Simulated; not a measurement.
# Mn4Ge4Tm4, a composed functional: a self-consistent calculation at fixed positions

Program: an electronic-structure code (development build), plane waves with its own PAW datasets. The cell is strained, with displaced atoms. It was generated, and needn't be a real material.

## Input

Lengths are in Å, energies in eV and positions fractional. Keys for the starting density, mixing and convergence are left out.

```yaml
crystal:
  lattice:
    - [7.055382, 0.036802, -0.11286]
    - [0.021482, 4.065858, 0.058758]
    - [-0.131001, 0.116841, 8.178695]
  atoms:
    - { symbol: Mn, position: [0.148829, 0.265567, 0.070845] }
    - { symbol: Mn, position: [0.343876, 0.742028, 0.569103] }
    - { symbol: Mn, position: [0.653011, 0.243274, 0.43107] }
    - { symbol: Mn, position: [0.854968, 0.764882, 0.933122] }
    - { symbol: Ge, position: [0.265572, 0.252899, 0.362117] }
    - { symbol: Ge, position: [0.226835, 0.751966, 0.862345] }
    - { symbol: Ge, position: [0.770896, 0.242647, 0.13632] }
    - { symbol: Ge, position: [0.732106, 0.75466, 0.638343] }
    - { symbol: Tm, position: [0.017172, 0.260792, 0.664166] }
    - { symbol: Tm, position: [0.479025, 0.752425, 0.17388] }
    - { symbol: Tm, position: [0.533509, 0.255333, 0.824172] }
    - { symbol: Tm, position: [0.971252, 0.755203, 0.332618] }
kpoints:
  mp_grid: { grid: [3, 5, 3], shift: [0.0, 0.5, 0.0] }
magnetization:
  spin_polarized: false
scf:
  occupations: { method: fermi_dirac }
  lower_state_search: "off"
hamiltonian:
  pseudopotentials: { kind: paw }
  xc: { exchange: slater, correlation: lda }
basis:
  ecutwfc: 420
```

## Result

- Free energy: -82957.0344 eV per cell, -6913.0862 eV per atom (its zero depends on the PAW datasets)
- Energy extrapolated to zero smearing: -82956.0584 eV per cell
- Valence electrons: 208
- k-points at the start of the run: 23
- Spin: not polarised

Electrons near each atom are the smooth valence density's integral over a sphere (radii in Å: Mn 1.40, Ge 1.40, Tm 1.40). The spheres may overlap, only waves up to 11 Å⁻¹ are summed, and the values aren't ionic charges.

| Atom | Electrons |
|---|---|
| Mn 1 | 14.32 |
| Mn 2 | 14.31 |
| Mn 3 | 14.34 |
| Mn 4 | 14.34 |
| Ge 5 | 13.09 |
| Ge 6 | 13.04 |
| Ge 7 | 13.07 |
| Ge 8 | 13.10 |
| Tm 9 | 20.95 |
| Tm 10 | 20.92 |
| Tm 11 | 20.93 |
| Tm 12 | 20.96 |

Long-wave Fourier components of the smooth valence density, as its integral over the cell times exp(-iG·r), in electrons:

| h k l | d, Å | Re | Im |
|---|---|---|---|
| 0 0 1 | 8.173 | -2.01 | -0.31 |
| 1 0 0 | 7.052 | 2.14 | 2.82 |
| 1 0 -1 | 5.427 | -4.96 | 0.07 |
| 1 0 1 | 5.256 | -6.82 | 0.30 |
| 0 0 2 | 4.087 | -15.0 | -1.06 |
| 0 1 0 | 4.064 | -0.34 | 0.05 |
| 0 1 1 | 3.682 | 9.59 | -1.10 |
| 0 1 -1 | 3.598 | -8.40 | 2.25 |
| 1 0 -2 | 3.586 | -0.53 | -1.30 |
| 1 1 0 | 3.539 | 1.34 | 3.58 |
| 2 0 0 | 3.526 | 9.45 | -0.77 |
| 1 -1 0 | 3.505 | -1.73 | 3.53 |
| 1 0 2 | 3.487 | 7.89 | -1.19 |
| 2 0 -1 | 3.276 | -7.96 | -1.62 |

This state isn't known to be the ground state.
